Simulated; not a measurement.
# Tm4In4, PBE: a self-consistent calculation at fixed positions

Program: an electronic-structure code (development build), plane waves with its own PAW datasets. The cell is strained, with displaced atoms. It was generated, and needn't be a real material.

## Input

Lengths are in Å, energies in eV and positions fractional. Keys for the starting density, mixing and convergence are left out.

```yaml
crystal:
  lattice:
    - [7.514762, 0.0933, -0.060583]
    - [0.0933, 7.412996, -0.069254]
    - [-0.030292, -0.034627, 3.636608]
  atoms:
    - { symbol: Tm, position: [0.23913, 0.241052, 0.498178] }
    - { symbol: Tm, position: [0.236009, 0.758799, 0.522779] }
    - { symbol: Tm, position: [0.749151, 0.243179, 0.512851] }
    - { symbol: Tm, position: [0.752643, 0.744274, 0.487377] }
    - { symbol: In, position: [0.001038, 0.006959, 0.009613] }
    - { symbol: In, position: [0.995494, 0.515752, 0.999424] }
    - { symbol: In, position: [0.510521, 0.994338, 0.973259] }
    - { symbol: In, position: [0.503398, 0.502645, 0.979169] }
kpoints:
  mp_grid: { grid: [3, 3, 5], shift: [0.5, 0.0, 0.0] }
magnetization:
  spin_polarized: true
scf:
  occupations: { method: fermi_dirac }
hamiltonian:
  pseudopotentials: { kind: paw }
  xc: pbe
basis:
  ecutwfc: 420
```

## Result

- Free energy: -74041.4986 eV per cell, -9255.1873 eV per atom (its zero depends on the PAW datasets)
- Energy extrapolated to zero smearing: -74041.0350 eV per cell
- Valence electrons: 144
- k-points at the start of the run: 23
- Spin: collinear
- Total spin moment of the cell: about 5.2 μB

Electrons near each atom are the smooth valence density's integral over a sphere (radii in Å: Tm 1.40, In 1.40). The spheres may overlap, only waves up to 11 Å⁻¹ are summed, and the values aren't ionic charges. The spin moments are the program's own, from other spheres that don't overlap.

| Atom | Electrons | Spin moment, μB |
|---|---|---|
| Tm 1 | 20.87 | 1.29 |
| Tm 2 | 20.89 | 1.29 |
| Tm 3 | 20.89 | 1.29 |
| Tm 4 | 20.91 | 1.30 |
| In 5 | 11.63 | 0.00 |
| In 6 | 11.59 | 0.00 |
| In 7 | 11.57 | 0.00 |
| In 8 | 11.53 | 0.00 |

Long-wave Fourier components of the smooth valence density, as its integral over the cell times exp(-iG·r), in electrons:

| h k l | d, Å | Re | Im |
|---|---|---|---|
| 1 0 0 | 7.512 | 3.60 | 1.42 |
| 0 1 0 | 7.410 | 2.56 | 1.27 |
| 1 1 0 | 5.342 | 0.14 | -1.11 |
| 1 -1 0 | 5.211 | 0.32 | -2.81 |
| 2 0 0 | 3.756 | -34.1 | -6.30 |
| 0 2 0 | 3.705 | -34.2 | -5.02 |
| 0 0 1 | 3.636 | -34.1 | 4.45 |
| 2 1 0 | 3.384 | -2.08 | -0.67 |
| 1 2 0 | 3.356 | -0.32 | -1.99 |
| 2 -1 0 | 3.317 | -1.87 | -2.61 |
| 1 0 -1 | 3.293 | -4.60 | 3.47 |
| 1 -2 0 | 3.291 | -5.50 | 3.31 |
| 0 1 -1 | 3.288 | -1.99 | 1.03 |
| 1 0 1 | 3.252 | -0.54 | -2.02 |

This state isn't known to be the ground state. An open f shell has many self-consistent states, and a run often ends in a higher one.
